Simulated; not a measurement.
# As4Se6, LDA: a self-consistent calculation at fixed positions

Program: an electronic-structure code (development build), plane waves with its own PAW datasets. The cell is strained, with displaced atoms. It was generated, and needn't be a real material.

## Input

Lengths are in Å, energies in eV and positions fractional. Keys for the starting density, mixing and convergence are left out.

```yaml
crystal:
  lattice:
    - [-0.143425, 3.684642, 0.033925]
    - [6.744115, -2.099371, 0.008421]
    - [0.774675, -0.115555, -9.314202]
  atoms:
    - { symbol: As, position: [0.229718, 0.410774, 0.862849] }
    - { symbol: As, position: [0.788693, 0.594502, 0.138445] }
    - { symbol: As, position: [0.642007, 0.224832, 0.552079] }
    - { symbol: As, position: [0.358423, 0.771554, 0.448218] }
    - { symbol: Se, position: [0.991125, 0.04744, 0.711993] }
    - { symbol: Se, position: [0.982165, 0.919409, 0.291627] }
    - { symbol: Se, position: [0.780893, 0.559411, 0.662978] }
    - { symbol: Se, position: [0.237899, 0.435659, 0.331794] }
    - { symbol: Se, position: [0.408768, 0.744933, 0.972721] }
    - { symbol: Se, position: [0.594209, 0.240979, 0.044004] }
kpoints:
  mp_grid: { grid: [5, 3, 2], shift: [0.5, 0.0, 0.5] }
magnetization:
  spin_polarized: false
scf:
  occupations: { method: methfessel_paxton, width: 0.1337 }
  lower_state_search: "off"
hamiltonian:
  pseudopotentials: { kind: paw }
  xc: lda
basis:
  ecutwfc: 420
```

## Result

- Free energy: -51394.9349 eV per cell, -5139.4935 eV per atom (its zero depends on the PAW datasets)
- Energy extrapolated to zero smearing: -51394.9351 eV per cell
- Valence electrons: 156
- k-points at the start of the run: 15
- Spin: not polarised

Electrons near each atom are the smooth valence density's integral over a sphere (radii in Å: As 1.40, Se 1.40). The spheres may overlap, only waves up to 11 Å⁻¹ are summed, and the values aren't ionic charges.

| Atom | Electrons |
|---|---|
| As 1 | 13.83 |
| As 2 | 13.97 |
| As 3 | 13.82 |
| As 4 | 13.89 |
| Se 5 | 14.88 |
| Se 6 | 14.98 |
| Se 7 | 14.94 |
| Se 8 | 14.94 |
| Se 9 | 15.01 |
| Se 10 | 14.89 |

Long-wave Fourier components of the smooth valence density, as its integral over the cell times exp(-iG·r), in electrons:

| h k l | d, Å | Re | Im |
|---|---|---|---|
| 0 0 1 | 9.316 | -1.78 | -1.78 |
| 0 1 0 | 6.637 | -18.7 | 2.76 |
| 0 1 1 | 5.616 | 3.63 | 0.70 |
| 0 1 -1 | 5.217 | -24.3 | -1.24 |
| 0 0 2 | 4.658 | 3.09 | -2.43 |
| 0 1 2 | 3.960 | -11.4 | -0.92 |
| 0 1 -2 | 3.680 | 5.66 | -0.07 |
| 1 -1 0 | 3.614 | 4.38 | -0.28 |
| 1 0 0 | 3.476 | -2.62 | 1.76 |
| 1 -1 -1 | 3.415 | 6.49 | 1.10 |
| 1 -1 1 | 3.325 | -3.00 | 1.41 |
| 0 2 0 | 3.319 | -2.61 | 0.99 |
| 1 0 1 | 3.259 | -16.3 | 0.36 |
| 1 0 -1 | 3.253 | -5.13 | -2.14 |

This state isn't known to be the ground state.
